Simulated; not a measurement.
# Bi4Se8Ga, r2SCAN: a self-consistent calculation at fixed positions

Program: an electronic-structure code (development build), plane waves with its own PAW datasets. The cell is a known structure type with other elements put in, at an estimated volume. It was generated, and needn't be a real material.

## Input

Lengths are in Å, energies in eV and positions fractional. Keys for the starting density, mixing and convergence are left out.

```yaml
crystal:
  lattice:
    - [0.0, 5.478417, 5.478417]
    - [5.478417, 0.0, 5.478417]
    - [5.478417, 5.478417, 0.0]
  atoms:
    - { symbol: Bi, position: [0.39926, 0.39926, 0.39926] }
    - { symbol: Bi, position: [0.80222, 0.39926, 0.39926] }
    - { symbol: Bi, position: [0.39926, 0.39926, 0.80222] }
    - { symbol: Bi, position: [0.39926, 0.80222, 0.39926] }
    - { symbol: Se, position: [0.63631, 0.63631, 0.63631] }
    - { symbol: Se, position: [0.09107, 0.63631, 0.63631] }
    - { symbol: Se, position: [0.63631, 0.63631, 0.09107] }
    - { symbol: Se, position: [0.63631, 0.09107, 0.63631] }
    - { symbol: Se, position: [0.13649, 0.13649, 0.13649] }
    - { symbol: Se, position: [0.59053, 0.13649, 0.13649] }
    - { symbol: Se, position: [0.13649, 0.13649, 0.59053] }
    - { symbol: Se, position: [0.13649, 0.59053, 0.13649] }
    - { symbol: Ga, position: [0.0, 0.0, 0.0] }
kpoints:
  mp_grid: { grid: [3, 3, 3], shift: [0.0, 0.0, 0.0] }
magnetization:
  spin_polarized: false
scf:
  occupations: { method: fermi_dirac, width: 0.0275 }
  lower_state_search: "off"
hamiltonian:
  pseudopotentials: { kind: paw }
  xc: r2scan
basis:
  ecutwfc: 500
```

## Result

- Free energy: -97258.3112 eV per cell, -7481.4086 eV per atom (its zero depends on the PAW datasets)
- Energy extrapolated to zero smearing: -97258.3043 eV per cell
- Valence electrons: 201
- k-points at the start of the run: 4
- Spin: not polarised

Electrons near each atom are the smooth valence density's integral over a sphere (radii in Å: Bi 1.40, Se 1.40, Ga 1.40). The spheres may overlap, only waves up to 11 Å⁻¹ are summed, and the values aren't ionic charges.

| Atom | Electrons |
|---|---|
| Bi 1 | 12.93 |
| Bi 2 | 12.93 |
| Bi 3 | 12.93 |
| Bi 4 | 12.93 |
| Se 5 | 15.14 |
| Se 6 | 15.14 |
| Se 7 | 15.14 |
| Se 8 | 15.14 |
| Se 9 | 15.04 |
| Se 10 | 15.04 |
| Se 11 | 15.04 |
| Se 12 | 15.04 |
| Ga 13 | 11.75 |

Long-wave Fourier components of the smooth valence density, as its integral over the cell times exp(-iG·r), in electrons:

| h k l | d, Å | Re | Im |
|---|---|---|---|
| 1 1 1 | 6.326 | -14.7 | 10.5 |
| 0 0 1 | 6.326 | -14.7 | -10.5 |
| 0 1 0 | 6.326 | -14.7 | -10.5 |
| 1 0 0 | 6.326 | -14.7 | -10.5 |
| 0 1 1 | 5.478 | 9.55 | 0.00 |
| 1 0 1 | 5.478 | 9.55 | 0.00 |
| 1 1 0 | 5.478 | 9.55 | 0.00 |
| 1 1 2 | 3.874 | 15.5 | 0.00 |
| 1 -1 0 | 3.874 | 15.5 | 0.00 |
| 0 1 -1 | 3.874 | 15.5 | 0.00 |
| 1 0 -1 | 3.874 | 15.5 | 0.00 |
| 1 2 1 | 3.874 | 15.5 | 0.00 |
| 2 1 1 | 3.874 | 15.5 | 0.00 |
| 0 2 1 | 3.304 | 16.7 | -11.3 |

This state isn't known to be the ground state.
